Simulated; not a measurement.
# W2Al2B2, a composed functional: a self-consistent calculation at fixed positions

Program: an electronic-structure code (development build), plane waves with its own PAW datasets. The cell is strained, with displaced atoms. It was generated, and needn't be a real material.

## Input

Lengths are in Å, energies in eV and positions fractional. Keys for the starting density, mixing and convergence are left out.

```yaml
crystal:
  lattice:
    - [3.144473, -0.000907, 0.002112]
    - [1.574205, -6.816537, 0.005947]
    - [-0.002047, 0.002182, -3.052484]
  atoms:
    - { symbol: W, position: [0.927899, 0.206643, 0.804211] }
    - { symbol: W, position: [0.101795, 0.793396, 0.289366] }
    - { symbol: Al, position: [0.258423, 0.416911, 0.305446] }
    - { symbol: Al, position: [0.719503, 0.631195, 0.806244] }
    - { symbol: B, position: [0.451104, 0.038509, 0.238356] }
    - { symbol: B, position: [0.573567, 0.947466, 0.831449] }
kpoints:
  mp_grid: { grid: [4, 2, 4], shift: [0, 0, 0] }
magnetization:
  spin_polarized: false
scf:
  occupations: { method: fermi_dirac }
hamiltonian:
  pseudopotentials: { kind: paw }
  xc:
    exchange: pbe
    correlation: pbe
    exx: { coeff: 0.357, omega: 0.127 }
basis:
  ecutwfc: 420
```

## Result

The hybrid ran on the mesh above. Its free energy and density were then corrected to a 6×3×6 mesh, by adding the change that a PBE run showed between the two meshes.

- Free energy: -22158.9784 eV per cell, -3693.1631 eV per atom (its zero depends on the PAW datasets)
- Valence electrons: 40
- k-points at the start of the run: 20
- Spin: not polarised

Electrons near each atom are the smooth valence density's integral over a sphere (radii in Å: W 1.40, Al 1.40, B 1.15). The spheres may overlap, only waves up to 11 Å⁻¹ are summed, and the values aren't ionic charges.

| Atom | Electrons |
|---|---|
| W 1 | 12.73 |
| W 2 | 13.10 |
| Al 3 | 2.88 |
| Al 4 | 3.27 |
| B 5 | 3.64 |
| B 6 | 3.70 |

Long-wave Fourier components of the smooth valence density, as its integral over the cell times exp(-iG·r), in electrons:

| h k l | d, Å | Re | Im |
|---|---|---|---|
| 0 1 0 | 6.816 | 7.98 | 0.76 |
| 0 2 0 | 3.408 | -11.2 | 0.12 |
| 1 1 0 | 3.064 | 7.39 | -0.85 |
| 1 0 0 | 3.064 | 10.1 | -1.05 |
| 0 0 1 | 3.053 | 1.57 | -0.45 |
| 0 1 -1 | 2.787 | -10.4 | -3.21 |
| 0 1 1 | 2.784 | 12.2 | -3.57 |
| 1 2 0 | 2.586 | -7.41 | 0.42 |
| 1 -1 0 | 2.585 | -4.69 | 0.55 |
| 0 2 -1 | 2.275 | -3.98 | -1.21 |
| 0 2 1 | 2.272 | 4.10 | -1.32 |
| 0 3 0 | 2.272 | -5.89 | 0.13 |
| 1 1 -1 | 2.164 | -6.00 | -1.15 |
| 1 0 -1 | 2.163 | 4.87 | 1.03 |

This state isn't known to be the ground state.
